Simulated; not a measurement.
# S2Si2Cr2, a composed functional: a self-consistent calculation at fixed positions

Program: an electronic-structure code (development build), plane waves with its own PAW datasets. The cell is a known structure type with other elements put in, at an estimated volume. It was generated, and needn't be a real material.

## Input

Lengths are in Å, energies in eV and positions fractional. Keys for the starting density, mixing and convergence are left out.

```yaml
crystal:
  lattice:
    - [3.479821, 0.0, 0.0]
    - [0.0, 3.479821, 0.0]
    - [0.0, 0.0, 7.909129]
  atoms:
    - { symbol: S, position: [0.0, 0.5, 0.622], spin: 0.0 }
    - { symbol: S, position: [0.5, 0.0, 0.378], spin: 0.0 }
    - { symbol: Si, position: [0.0, 0.0, 0.0], spin: 0.0 }
    - { symbol: Si, position: [0.5, 0.5, 0.0], spin: 0.0 }
    - { symbol: Cr, position: [0.0, 0.5, 0.2725], spin: 3.0 }
    - { symbol: Cr, position: [0.5, 0.0, 0.7275], spin: 3.0 }
kpoints:
  mp_grid: { grid: [5, 5, 3], shift: [0, 0, 0] }
magnetization:
  spin_polarized: true
scf:
  occupations: { method: gaussian, width: 0.0514 }
hamiltonian:
  pseudopotentials: { kind: paw }
  xc:
    exchange: pbe
    correlation: pbe
    exx: { coeff: 0.229, omega: 0.282 }
basis:
  ecutwfc: 420
```

## Result

- Free energy: -9831.6712 eV per cell, -1638.6119 eV per atom (its zero depends on the PAW datasets)
- Energy extrapolated to zero smearing: -9831.6702 eV per cell
- Valence electrons: 48
- k-points at the start of the run: 12
- Spin: collinear
- Total spin moment of the cell: about 5.7 μB

Electrons near each atom are the smooth valence density's integral over a sphere (radii in Å: S 1.32, Si 1.40, Cr 1.40). The spheres may overlap, only waves up to 11 Å⁻¹ are summed, and the values aren't ionic charges. The spin moments are the program's own, from other spheres that don't overlap.

| Atom | Electrons | Spin moment, μB |
|---|---|---|
| S 1 | 5.29 | -0.35 |
| S 2 | 5.29 | -0.35 |
| Si 3 | 3.51 | -0.17 |
| Si 4 | 3.51 | -0.17 |
| Cr 5 | 13.07 | 3.27 |
| Cr 6 | 13.07 | 3.27 |

Long-wave Fourier components of the smooth valence density, as its integral over the cell times exp(-iG·r), in electrons:

| h k l | d, Å | Re | Im |
|---|---|---|---|
| 0 0 1 | 7.909 | -4.71 | 0.00 |
| 0 0 2 | 3.955 | -16.7 | 0.00 |
| 0 1 1 | 3.185 | 0.00 | 15.2 |
| 0 1 -1 | 3.185 | 0.00 | -15.2 |
| 1 0 1 | 3.185 | 0.00 | -15.2 |
| 1 0 -1 | 3.185 | 0.00 | 15.2 |
| 0 0 3 | 2.636 | 11.0 | 0.00 |
| 0 1 2 | 2.612 | 0.00 | -0.73 |
| 0 1 -2 | 2.612 | 0.00 | 0.73 |
| 1 0 2 | 2.612 | 0.00 | 0.73 |
| 1 0 -2 | 2.612 | 0.00 | -0.73 |
| 1 1 0 | 2.461 | -18.7 | 0.00 |
| 1 -1 0 | 2.461 | -18.7 | 0.00 |
| 1 1 1 | 2.349 | 4.96 | 0.00 |

This state isn't known to be the ground state.
